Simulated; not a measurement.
# Nd4Pt2InGe4, PBEsol +U: a self-consistent calculation at fixed positions

Program: an electronic-structure code (development build), plane waves with its own PAW datasets. The cell is a known structure type with other elements put in, at an estimated volume. It was generated, and needn't be a real material.

## Input

Lengths are in Å, energies in eV and positions fractional. Keys for the starting density, mixing and convergence are left out.

```yaml
crystal:
  lattice:
    - [0.0, 4.414919, 0.0]
    - [8.16128, -2.20746, 0.0]
    - [2.164337, 0.0, -7.050616]
  atoms:
    - { symbol: Nd, position: [0.34754, 0.69508, 0.93785] }
    - { symbol: Nd, position: [0.65246, 0.30492, 0.06215] }
    - { symbol: Nd, position: [0.58823, 0.17646, 0.62154] }
    - { symbol: Nd, position: [0.41177, 0.82354, 0.37846] }
    - { symbol: Pt, position: [0.21763, 0.43526, 0.37238] }
    - { symbol: Pt, position: [0.78237, 0.56474, 0.62762] }
    - { symbol: In, position: [0.0, 0.0, 0.0] }
    - { symbol: Ge, position: [0.0659, 0.1318, 0.34579] }
    - { symbol: Ge, position: [0.9341, 0.8682, 0.65421] }
    - { symbol: Ge, position: [0.20913, 0.41826, 0.72435] }
    - { symbol: Ge, position: [0.79087, 0.58174, 0.27565] }
kpoints:
  mp_grid: { grid: [4, 3, 3], shift: [0.5, 0.0, 0.0] }
magnetization:
  spin_polarized: false
scf:
  occupations: { method: fermi_dirac, width: 0.0659 }
hamiltonian:
  pseudopotentials: { kind: paw }
  xc: pbesol
  hubbard:
    projectors: all-electron-ortho-atomic
    sites: [{ species: Nd, l: f, u_eff: 3.38 }]
basis:
  ecutwfc: 420
```

## Result

- Free energy: -76244.5416 eV per cell, -6931.3220 eV per atom (its zero depends on the PAW datasets)
- Energy extrapolated to zero smearing: -76244.3988 eV per cell
- Valence electrons: 161
- k-points at the start of the run: 18
- Spin: not polarised

Electrons near each atom are the smooth valence density's integral over a sphere (radii in Å: Nd 1.40, Pt 1.40, In 1.40, Ge 1.40). The spheres may overlap, only waves up to 11 Å⁻¹ are summed, and the values aren't ionic charges.

| Atom | Electrons |
|---|---|
| Nd 1 | 11.55 |
| Nd 2 | 11.55 |
| Nd 3 | 11.55 |
| Nd 4 | 11.55 |
| Pt 5 | 17.10 |
| Pt 6 | 17.10 |
| In 7 | 11.45 |
| Ge 8 | 13.04 |
| Ge 9 | 13.04 |
| Ge 10 | 13.13 |
| Ge 11 | 13.13 |

Eigenvalues of the Hubbard occupation matrices (for one spin):

- Nd 1 4f: 0.00 0.01 0.01 0.01 0.01 0.68 0.97
- Nd 2 4f: 0.00 0.01 0.01 0.01 0.01 0.68 0.97
- Nd 3 4f: 0.01 0.01 0.01 0.01 0.01 0.66 0.97
- Nd 4 4f: 0.01 0.01 0.01 0.01 0.01 0.66 0.97

Long-wave Fourier components of the smooth valence density, as its integral over the cell times exp(-iG·r), in electrons:

| h k l | d, Å | Re | Im |
|---|---|---|---|
| 0 1 0 | 7.802 | -21.2 | 0.00 |
| 0 0 1 | 7.051 | -25.1 | 0.00 |
| 0 1 1 | 6.217 | 4.67 | 0.00 |
| 0 1 -1 | 4.602 | 16.4 | 0.00 |
| 1 0 0 | 4.248 | 15.6 | 0.00 |
| 1 -1 0 | 4.248 | 15.6 | 0.00 |
| 0 2 1 | 3.938 | -18.3 | 0.00 |
| 0 2 0 | 3.901 | 13.2 | 0.00 |
| 1 0 1 | 3.774 | -11.0 | 0.00 |
| 1 -1 -1 | 3.774 | -11.0 | 0.00 |
| 0 1 2 | 3.638 | 14.8 | 0.00 |
| 0 0 2 | 3.525 | -8.02 | 0.00 |
| 1 0 -1 | 3.517 | -0.19 | 0.00 |
| 1 -1 1 | 3.517 | -0.22 | 0.00 |

This state isn't known to be the ground state.
